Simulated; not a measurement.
# Pt2Si2Tm, r2SCAN: a self-consistent calculation at fixed positions

Program: an electronic-structure code (development build), plane waves with its own PAW datasets. The cell is strained, with displaced atoms. It was generated, and needn't be a real material.

## Input

Lengths are in Å, energies in eV and positions fractional. Keys for the starting density, mixing and convergence are left out.

```yaml
crystal:
  lattice:
    - [-0.03305, 3.936037, 0.017193]
    - [4.242847, -0.03305, 0.063978]
    - [2.02834, 1.930919, -4.84901]
  atoms:
    - { symbol: Pt, position: [0.761724, 0.246114, 0.504774] }
    - { symbol: Pt, position: [0.241079, 0.745153, 0.505798] }
    - { symbol: Si, position: [0.370462, 0.362466, 0.266836] }
    - { symbol: Si, position: [0.625882, 0.636968, 0.735808] }
    - { symbol: Tm, position: [0.996779, 0.98004, 0.007301] }
kpoints:
  mp_grid: { grid: [5, 5, 4], shift: [0.0, 0.5, 0.5] }
magnetization:
  spin_polarized: false
scf:
  occupations: { method: fermi_dirac }
  lower_state_search: standard
hamiltonian:
  pseudopotentials: { kind: paw }
  xc: r2scan
basis:
  ecutwfc: 500
```

## Result

- Free energy: -39278.1758 eV per cell, -7855.6352 eV per atom (its zero depends on the PAW datasets)
- Energy extrapolated to zero smearing: -39278.0129 eV per cell
- Valence electrons: 67
- k-points at the start of the run: 50
- Spin: not polarised

Electrons near each atom are the smooth valence density's integral over a sphere (radii in Å: Pt 1.40, Si 1.40, Tm 1.40). The spheres may overlap, only waves up to 11 Å⁻¹ are summed, and the values aren't ionic charges.

| Atom | Electrons |
|---|---|
| Pt 1 | 17.53 |
| Pt 2 | 17.54 |
| Si 3 | 4.13 |
| Si 4 | 4.19 |
| Tm 5 | 20.87 |

Long-wave Fourier components of the smooth valence density, as its integral over the cell times exp(-iG·r), in electrons:

| h k l | d, Å | Re | Im |
|---|---|---|---|
| 0 0 1 | 4.888 | -10.5 | 0.09 |
| 0 1 0 | 3.935 | 15.3 | 2.26 |
| 0 1 1 | 3.848 | 15.2 | 1.45 |
| 1 0 0 | 3.662 | 16.7 | 0.31 |
| 1 0 1 | 3.639 | 13.7 | -0.39 |
| 1 -1 0 | 2.909 | -3.80 | -0.83 |
| 1 1 1 | 2.861 | -3.73 | 1.85 |
| 0 1 -1 | 2.623 | 15.6 | 2.50 |
| 0 1 2 | 2.546 | 15.2 | 0.46 |
| 1 0 -1 | 2.521 | 13.7 | 0.92 |
| 1 -1 1 | 2.516 | 31.7 | -3.37 |
| 1 1 0 | 2.499 | 31.6 | 2.36 |
| 1 0 2 | 2.499 | 15.9 | -1.08 |
| 1 -1 -1 | 2.484 | 31.6 | -0.89 |

This state isn't known to be the ground state.
